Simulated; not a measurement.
# MgCdF6, HSE06: a self-consistent calculation at fixed positions

Program: an electronic-structure code (development build), plane waves with its own PAW datasets. The cell is a known structure type with other elements put in, then strained and with its atoms displaced. It was generated, and needn't be a real material.

## Input

Lengths are in Å, energies in eV and positions fractional. Keys for the starting density, mixing and convergence are left out.

```yaml
crystal:
  lattice:
    - [2.619218, 4.542046, -0.01165]
    - [-2.623681, 4.544623, 0.010522]
    - [-2.641846, 1.515152, 4.663377]
  atoms:
    - { symbol: Mg, position: [0.007846, 0.996867, 0.993161] }
    - { symbol: Cd, position: [0.489772, 0.018551, 0.475059] }
    - { symbol: F, position: [0.252316, 0.832511, 0.765739] }
    - { symbol: F, position: [0.884818, 0.48112, 0.752261] }
    - { symbol: F, position: [0.620439, 0.138174, 0.763461] }
    - { symbol: F, position: [0.775967, 0.126037, 0.239091] }
    - { symbol: F, position: [0.130378, 0.503297, 0.260801] }
    - { symbol: F, position: [0.377905, 0.855554, 0.225821] }
kpoints:
  mp_grid: { grid: [3, 3, 2], shift: [0, 0, 0] }
magnetization:
  spin_polarized: false
scf:
  occupations: { method: cold, width: 0.092 }
hamiltonian:
  pseudopotentials: { kind: paw }
  xc: hse06
basis:
  ecutwfc: 420
```

## Result

The hybrid ran on the mesh above. Its free energy and density were then corrected to a 4×5×4 mesh, by adding the change that a PBE run showed between the two meshes.

- Free energy: -15027.7741 eV per cell, -1878.4718 eV per atom (its zero depends on the PAW datasets)
- Valence electrons: 72
- k-points at the start of the run: 10
- Spin: not polarised

Electrons near each atom are the smooth valence density's integral over a sphere (radii in Å: Mg 1.40, Cd 1.40, F 0.96). The spheres may overlap, only waves up to 11 Å⁻¹ are summed, and the values aren't ionic charges.

| Atom | Electrons |
|---|---|
| Mg 1 | 10.04 |
| Cd 2 | 18.80 |
| F 3 | 6.65 |
| F 4 | 6.62 |
| F 5 | 6.65 |
| F 6 | 6.68 |
| F 7 | 6.67 |
| F 8 | 6.68 |

Long-wave Fourier components of the smooth valence density, as its integral over the cell times exp(-iG·r), in electrons:

| h k l | d, Å | Re | Im |
|---|---|---|---|
| 0 0 1 | 4.652 | -5.69 | -2.11 |
| 0 1 1 | 4.329 | -5.35 | -0.66 |
| 1 1 0 | 4.321 | -4.57 | 1.02 |
| 1 0 0 | 4.307 | -7.09 | -1.96 |
| 1 0 -1 | 3.818 | 26.1 | -1.48 |
| 1 1 1 | 3.807 | 27.3 | 0.77 |
| 0 1 0 | 3.795 | 25.5 | -1.08 |
| 0 1 2 | 2.777 | 17.3 | 1.70 |
| 1 1 -1 | 2.768 | 17.1 | -3.84 |
| 1 0 1 | 2.756 | 14.0 | 2.02 |
| 1 2 1 | 2.624 | 3.47 | -0.81 |
| 2 1 0 | 2.622 | 6.86 | -0.38 |
| 1 -1 -1 | 2.621 | 2.93 | 1.46 |
| 1 0 -2 | 2.386 | -5.63 | 1.29 |

This state isn't known to be the ground state.
